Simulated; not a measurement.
# Fe2Cl2O2, r2SCAN +U: a self-consistent calculation at fixed positions

Program: an electronic-structure code (development build), plane waves with its own PAW datasets. The cell matches entry 1010645 of the Crystallography Open Database, at 0.963 times its volume per atom.

## Input

Lengths are in Å, energies in eV and positions fractional. Keys for the starting density, mixing and convergence are left out.

```yaml
crystal:
  lattice:
    - [3.70364305, 0.0, 0.0]
    - [0.0, 7.55543183, 0.0]
    - [0.0, 0.0, 3.25920589]
  atoms:
    - { symbol: Fe, position: [0.0, 0.097, 0.5] }
    - { symbol: Fe, position: [0.5, 0.903, 0.0] }
    - { symbol: Cl, position: [0.0, 0.305, 0.0] }
    - { symbol: Cl, position: [0.5, 0.695, 0.5] }
    - { symbol: O, position: [0.0, 0.917, 0.0] }
    - { symbol: O, position: [0.5, 0.083, 0.5] }
kpoints:
  mp_grid: { grid: [5, 3, 6], shift: [0.0, 0.0, 0.5] }
magnetization:
  spin_polarized: true
scf:
  occupations: { method: cold, width: 0.0502 }
hamiltonian:
  pseudopotentials: { kind: paw }
  xc: r2scan
  hubbard:
    projectors: all-electron-ortho-atomic
    sites: [{ species: Fe, l: d, u_eff: 5.5 }]
basis:
  ecutwfc: 500
```

## Result

- Free energy: -12273.8753 eV per cell, -2045.6459 eV per atom (its zero depends on the PAW datasets)
- Energy extrapolated to zero smearing: -12273.8753 eV per cell
- Valence electrons: 58
- k-points at the start of the run: 18
- Spin: collinear
- Total spin moment of the cell: about 10.0 μB

Electrons near each atom are the smooth valence density's integral over a sphere (radii in Å: Fe 1.40, Cl 1.28, O 0.95). The spheres may overlap, only waves up to 11 Å⁻¹ are summed, and the values aren't ionic charges. The spin moments are the program's own, from other spheres that don't overlap.

| Atom | Electrons | Spin moment, μB |
|---|---|---|
| Fe 1 | 16.12 | 3.88 |
| Fe 2 | 16.12 | 3.88 |
| Cl 3 | 6.36 | 0.20 |
| Cl 4 | 6.36 | 0.20 |
| O 5 | 5.88 | 0.37 |
| O 6 | 5.88 | 0.37 |

Long-wave Fourier components of the smooth valence density, as its integral over the cell times exp(-iG·r), in electrons:

| h k l | d, Å | Re | Im |
|---|---|---|---|
| 0 1 0 | 7.555 | 30.0 | 0.00 |
| 0 2 0 | 3.778 | 6.51 | 0.00 |
| 1 1 0 | 3.326 | 0.00 | -16.1 |
| 1 -1 0 | 3.326 | 0.00 | 16.1 |
| 0 1 1 | 2.993 | 0.00 | 10.5 |
| 0 1 -1 | 2.993 | 0.00 | 10.5 |
| 1 2 0 | 2.645 | 0.00 | -8.75 |
| 1 -2 0 | 2.645 | 0.00 | 8.75 |
| 0 3 0 | 2.518 | -0.63 | 0.00 |
| 0 2 1 | 2.468 | 0.00 | 28.4 |
| 0 2 -1 | 2.468 | 0.00 | 28.4 |
| 1 0 1 | 2.447 | -6.88 | 0.00 |
| 1 0 -1 | 2.447 | -6.88 | 0.00 |
| 1 1 1 | 2.328 | -10.5 | 0.00 |

This state isn't known to be the ground state.
